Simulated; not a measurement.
# Be5Au, PBE: a self-consistent calculation at fixed positions

Program: an electronic-structure code (development build), plane waves with its own PAW datasets. The cell is strained, with displaced atoms. It was generated, and needn't be a real material.

## Input

Lengths are in Å, energies in eV and positions fractional. Keys for the starting density, mixing and convergence are left out.

```yaml
crystal:
  lattice:
    - [0.025169, 3.087223, 3.076933]
    - [3.15363, -0.000816, 3.102918]
    - [3.141721, 3.101298, 0.011093]
  atoms:
    - { symbol: Be, position: [0.669647, 0.64779, 0.556834] }
    - { symbol: Be, position: [0.094241, 0.632246, 0.642141] }
    - { symbol: Be, position: [0.623571, 0.624708, 0.115862] }
    - { symbol: Be, position: [0.629312, 0.131335, 0.68038] }
    - { symbol: Au, position: [0.96756, 0.059449, 0.019728] }
    - { symbol: Be, position: [0.239604, 0.239438, 0.23843] }
kpoints:
  mp_grid: { grid: [5, 5, 5], shift: [0.5, 0.0, 0.0] }
magnetization:
  spin_polarized: false
scf:
  occupations: { method: cold, width: 0.2204 }
  lower_state_search: "off"
hamiltonian:
  pseudopotentials: { kind: paw }
  xc: pbe
basis:
  ecutwfc: 420
```

## Result

- Free energy: -13612.9960 eV per cell, -2268.8327 eV per atom (its zero depends on the PAW datasets)
- Energy extrapolated to zero smearing: -13612.9950 eV per cell
- Valence electrons: 29
- k-points at the start of the run: 63
- Spin: not polarised

Electrons near each atom are the smooth valence density's integral over a sphere (radii in Å: Be 1.31, Au 1.40). The spheres may overlap, only waves up to 11 Å⁻¹ are summed, and the values aren't ionic charges.

| Atom | Electrons |
|---|---|
| Be 1 | 2.31 |
| Be 2 | 2.33 |
| Be 3 | 2.35 |
| Be 4 | 2.32 |
| Au 5 | 18.14 |
| Be 6 | 1.85 |

Long-wave Fourier components of the smooth valence density, as its integral over the cell times exp(-iG·r), in electrons:

| h k l | d, Å | Re | Im |
|---|---|---|---|
| 0 1 0 | 3.600 | 11.3 | -4.33 |
| 1 1 1 | 3.598 | 11.2 | -4.11 |
| 0 0 1 | 3.581 | 12.2 | -1.22 |
| 1 0 0 | 3.560 | 12.1 | 3.48 |
| 0 1 1 | 3.135 | 10.3 | -5.91 |
| 1 0 1 | 3.095 | 11.1 | 0.92 |
| 1 1 0 | 3.084 | 10.8 | -2.06 |
| 1 2 1 | 2.212 | 6.63 | -4.95 |
| 1 1 2 | 2.207 | 7.60 | -3.53 |
| 1 -1 0 | 2.198 | 6.96 | 4.35 |
| 0 1 -1 | 2.190 | 8.00 | -2.12 |
| 1 0 -1 | 2.186 | 7.72 | 2.49 |
| 2 1 1 | 2.179 | 8.18 | -0.78 |
| 1 2 2 | 1.893 | 4.39 | -4.40 |

This state isn't known to be the ground state.
